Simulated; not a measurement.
# Ge2ThRu2, PBE: a self-consistent calculation at fixed positions

Program: an electronic-structure code (development build), plane waves with its own PAW datasets. The cell is a known structure type with other elements put in, then strained and with its atoms displaced. It was generated, and needn't be a real material.

## Input

Lengths are in Å, energies in eV and positions fractional. Keys for the starting density, mixing and convergence are left out.

```yaml
crystal:
  lattice:
    - [0.093613, 4.156146, 0.078333]
    - [4.379499, 0.093613, 0.053909]
    - [2.172566, 2.031898, -5.010599]
  atoms:
    - { symbol: Ge, position: [0.369813, 0.361853, 0.25094] }
    - { symbol: Ge, position: [0.629844, 0.627375, 0.755803] }
    - { symbol: Th, position: [0.006467, 0.001498, 0.999732] }
    - { symbol: Ru, position: [0.734437, 0.245245, 0.503581] }
    - { symbol: Ru, position: [0.255095, 0.765547, 0.48708] }
kpoints:
  mp_grid: { grid: [5, 5, 4], shift: [0.0, 0.5, 0.5] }
magnetization:
  spin_polarized: false
scf:
  occupations: { method: fermi_dirac }
  lower_state_search: "off"
hamiltonian:
  pseudopotentials: { kind: paw }
  xc: pbe
basis:
  ecutwfc: 420
```

## Result

- Free energy: -33584.1547 eV per cell, -6716.8309 eV per atom (its zero depends on the PAW datasets)
- Energy extrapolated to zero smearing: -33584.1076 eV per cell
- Valence electrons: 72
- k-points at the start of the run: 50
- Spin: not polarised

Electrons near each atom are the smooth valence density's integral over a sphere (radii in Å: Ge 1.40, Th 1.40, Ru 1.40). The spheres may overlap, only waves up to 11 Å⁻¹ are summed, and the values aren't ionic charges.

| Atom | Electrons |
|---|---|
| Ge 1 | 13.49 |
| Ge 2 | 13.39 |
| Th 3 | 8.51 |
| Ru 4 | 15.33 |
| Ru 5 | 15.31 |

Long-wave Fourier components of the smooth valence density, as the integral over the cell of the density times exp(-iG·r), in electrons:

| h k l | d, Å | Re | Im |
|---|---|---|---|
| 0 0 1 | 5.073 | -18.5 | -0.78 |
| 0 1 0 | 4.053 | -7.28 | -0.62 |
| 0 1 1 | 3.983 | -10.9 | -0.26 |
| 1 0 0 | 3.892 | -10.7 | -0.31 |
| 1 0 1 | 3.794 | -10.1 | 0.11 |
| 1 1 1 | 3.079 | 3.73 | -0.50 |
| 1 -1 0 | 2.949 | 3.75 | -2.04 |
| 0 1 -1 | 2.707 | 14.2 | 0.83 |
| 1 1 0 | 2.684 | 18.6 | -0.22 |
| 1 0 -1 | 2.670 | 17.8 | 0.17 |
| 0 1 2 | 2.646 | 13.8 | -0.14 |
| 1 1 2 | 2.582 | 21.1 | 0.82 |
| 1 0 2 | 2.576 | 14.9 | -0.52 |
| 1 -1 -1 | 2.560 | 19.4 | 0.53 |

This state isn't known to be the ground state.
